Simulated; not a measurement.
# CeBaO2, PBE: a self-consistent calculation at fixed positions

Program: an electronic-structure code (development build), plane waves with its own PAW datasets. The cell is a known structure type with other elements put in, then strained and with its atoms displaced. It was generated, and needn't be a real material.

## Input

Lengths are in Å, energies in eV and positions fractional. Keys for the starting density, mixing and convergence are left out.

```yaml
crystal:
  lattice:
    - [3.527825, 0.11213, 0.076897]
    - [-1.666805, 3.093757, -0.061629]
    - [0.069902, -2.146744, 6.189716]
  atoms:
    - { symbol: Ce, position: [0.52074, 0.023519, 0.511428] }
    - { symbol: Ba, position: [0.931458, 0.971362, 0.970835] }
    - { symbol: O, position: [0.156462, 0.390056, 0.652485] }
    - { symbol: O, position: [0.809627, 0.552153, 0.312525] }
kpoints:
  mp_grid: { grid: [6, 6, 3], shift: [0.0, 0.5, 0.5] }
magnetization:
  spin_polarized: false
scf:
  occupations: { method: fermi_dirac }
  lower_state_search: "off"
hamiltonian:
  pseudopotentials: { kind: paw }
  xc: pbe
basis:
  ecutwfc: 420
```

## Result

- Free energy: -13664.7946 eV per cell, -3416.1987 eV per atom (its zero depends on the PAW datasets)
- Energy extrapolated to zero smearing: -13664.7211 eV per cell
- Valence electrons: 34
- k-points at the start of the run: 54
- Spin: not polarised

Electrons near each atom are the smooth valence density's integral over a sphere (radii in Å: Ce 1.40, Ba 1.40, O 0.95). The spheres may overlap, only waves up to 11 Å⁻¹ are summed, and the values aren't ionic charges.

| Atom | Electrons |
|---|---|
| Ce 1 | 9.72 |
| Ba 2 | 7.55 |
| O 3 | 5.78 |
| O 4 | 5.64 |

Long-wave Fourier components of the smooth valence density, as its integral over the cell times exp(-iG·r), in electrons:

| h k l | d, Å | Re | Im |
|---|---|---|---|
| 0 0 1 | 6.169 | -7.32 | 1.44 |
| 1 0 0 | 3.129 | 2.67 | 2.70 |
| 0 1 -1 | 3.109 | -1.38 | 0.29 |
| 0 0 2 | 3.085 | 3.39 | -0.43 |
| 0 1 0 | 2.962 | 0.06 | -1.53 |
| 1 0 -1 | 2.961 | -1.26 | 0.62 |
| 1 -1 0 | 2.933 | -1.10 | 0.64 |
| 1 -1 1 | 2.886 | -0.63 | 0.78 |
| 1 0 1 | 2.647 | 10.2 | 1.70 |
| 0 1 -2 | 2.622 | 13.3 | -0.72 |
| 1 -1 -1 | 2.462 | 11.7 | -0.81 |
| 1 -1 2 | 2.381 | 4.99 | 2.38 |
| 0 1 1 | 2.377 | 5.20 | 3.12 |
| 1 0 -2 | 2.366 | 2.86 | -0.31 |

This state isn't known to be the ground state.
